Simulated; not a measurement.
# PbCuF3, HSE06: a self-consistent calculation at fixed positions

Program: an electronic-structure code (development build), plane waves with its own PAW datasets. The cell is a known structure type with other elements put in, at an estimated volume. It was generated, and needn't be a real material.

## Input

Lengths are in Å, energies in eV and positions fractional. Keys for the starting density, mixing and convergence are left out.

```yaml
crystal:
  lattice:
    - [4.085199, 0.0, 0.0]
    - [0.0, 4.085199, 0.0]
    - [0.0, 0.0, 4.307229]
  atoms:
    - { symbol: Pb, position: [0.0, 0.0, 0.0], spin: 0.0 }
    - { symbol: Cu, position: [0.5, 0.5, 0.5347], spin: 1.0 }
    - { symbol: F, position: [0.5, 0.5, 0.102], spin: 0.0 }
    - { symbol: F, position: [0.5, 0.0, 0.605], spin: 0.0 }
    - { symbol: F, position: [0.0, 0.5, 0.605], spin: 0.0 }
kpoints:
  mp_grid: { grid: [3, 3, 3], shift: [0, 0, 0] }
magnetization:
  spin_polarized: true
scf:
  occupations: { method: gaussian, width: 0.0655 }
hamiltonian:
  pseudopotentials: { kind: paw }
  xc: hse06
basis:
  ecutwfc: 420
```

## Result

The hybrid ran on the mesh above. Its free energy and density were then corrected to a 5×5×4 mesh, by adding the change that a PBE run showed between the two meshes.

- Free energy: -20958.1833 eV per cell, -4191.6367 eV per atom (its zero depends on the PAW datasets)
- Valence electrons: 54
- k-points at the start of the run: 6
- Spin: collinear, with every site's spin moment under 0.01 μB

Electrons near each atom are the smooth valence density's integral over a sphere (radii in Å: Pb 1.40, Cu 1.40, F 0.96). The spheres may overlap, only waves up to 11 Å⁻¹ are summed, and the values aren't ionic charges.

| Atom | Electrons |
|---|---|
| Pb 1 | 11.60 |
| Cu 2 | 18.97 |
| F 3 | 6.73 |
| F 4 | 6.73 |
| F 5 | 6.73 |

Long-wave Fourier components of the smooth valence density, as its integral over the cell times exp(-iG·r), in electrons:

| h k l | d, Å | Re | Im |
|---|---|---|---|
| 0 0 1 | 4.307 | -11.3 | 7.53 |
| 0 1 0 | 4.085 | -13.1 | 0.00 |
| 1 0 0 | 4.085 | -13.1 | 0.00 |
| 0 1 1 | 2.964 | 17.2 | 0.08 |
| 0 1 -1 | 2.964 | 17.2 | -0.08 |
| 1 0 1 | 2.964 | 17.2 | 0.08 |
| 1 0 -1 | 2.964 | 17.2 | -0.08 |
| 1 1 0 | 2.889 | 16.2 | 0.00 |
| 1 -1 0 | 2.889 | 16.2 | 0.00 |
| 1 1 1 | 2.399 | 4.32 | -5.88 |
| 1 1 -1 | 2.399 | 4.32 | 5.88 |
| 1 -1 1 | 2.399 | 4.32 | -5.88 |
| 1 -1 -1 | 2.399 | 4.32 | 5.88 |
| 0 0 2 | 2.154 | 19.4 | -17.7 |

This state isn't known to be the ground state.
